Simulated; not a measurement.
# F6In2, r2SCAN: a self-consistent calculation at fixed positions

Program: an electronic-structure code (development build), plane waves with its own PAW datasets. The cell is a slab in vacuum. It was generated, and needn't be a real material.

## Input

Lengths are in Å, energies in eV and positions fractional. Keys for the starting density, mixing and convergence are left out.

```yaml
crystal:
  lattice:
    - [9.278876, 0.0, 0.0]
    - [0.018551, 4.756649, 0.0]
    - [0.0, 0.0, 20.51885859]
  atoms:
    - { symbol: F, position: [0.342763, 0.314915, 0.4527593] }
    - { symbol: F, position: [0.48421, 0.70546, 0.52497516] }
    - { symbol: F, position: [0.320623, 0.815617, 0.44437149] }
    - { symbol: F, position: [0.796306, 0.351752, 0.43918871] }
    - { symbol: F, position: [0.945891, 0.566834, 0.53654229] }
    - { symbol: F, position: [0.847634, 0.913669, 0.47178447] }
    - { symbol: In, position: [0.227847, 0.566182, 0.5608113] }
    - { symbol: In, position: [0.698693, 0.521991, 0.53074845] }
kpoints:
  mp_grid: { grid: [2, 4, 1], shift: [0.0, 0.5, 0.0] }
magnetization:
  spin_polarized: false
scf:
  occupations: { method: fermi_dirac }
hamiltonian:
  pseudopotentials: { kind: paw }
  xc: r2scan
basis:
  ecutwfc: 500
```

## Result

- Free energy: -16070.6312 eV per cell, -2008.8289 eV per atom (its zero depends on the PAW datasets)
- Energy extrapolated to zero smearing: -16070.5325 eV per cell
- Valence electrons: 68
- k-points at the start of the run: 4
- Spin: not polarised

Electrons near each atom are the smooth valence density's integral over a sphere (radii in Å: F 0.96, In 1.40). The spheres may overlap, only waves up to 11 Å⁻¹ are summed, and the values aren't ionic charges.

| Atom | Electrons |
|---|---|
| F 1 | 6.43 |
| F 2 | 6.59 |
| F 3 | 6.40 |
| F 4 | 6.50 |
| F 5 | 6.58 |
| F 6 | 6.45 |
| In 7 | 11.07 |
| In 8 | 10.99 |

Long-wave Fourier components of the smooth valence density, as its integral over the cell times exp(-iG·r), in electrons:

| h k l | d, Å | Re | Im |
|---|---|---|---|
| 0 0 1 | 20.519 | -64.6 | 1.23 |
| 0 0 2 | 10.259 | 55.1 | -2.19 |
| 1 0 0 | 9.279 | -3.11 | 1.18 |
| 1 0 1 | 8.454 | 4.58 | -0.80 |
| 1 0 -1 | 8.454 | 1.59 | -2.89 |
| 1 0 2 | 6.882 | -5.33 | 1.81 |
| 1 0 -2 | 6.882 | -0.66 | 5.47 |
| 0 0 3 | 6.840 | -41.2 | 2.81 |
| 1 0 3 | 5.505 | 4.95 | -3.83 |
| 1 0 -3 | 5.505 | 0.69 | -8.18 |
| 0 0 4 | 5.130 | 25.5 | -3.20 |
| 0 1 0 | 4.757 | -24.8 | 12.4 |
| 2 0 0 | 4.639 | -19.7 | 17.2 |
| 0 1 1 | 4.634 | 19.0 | -18.6 |

This state isn't known to be the ground state.
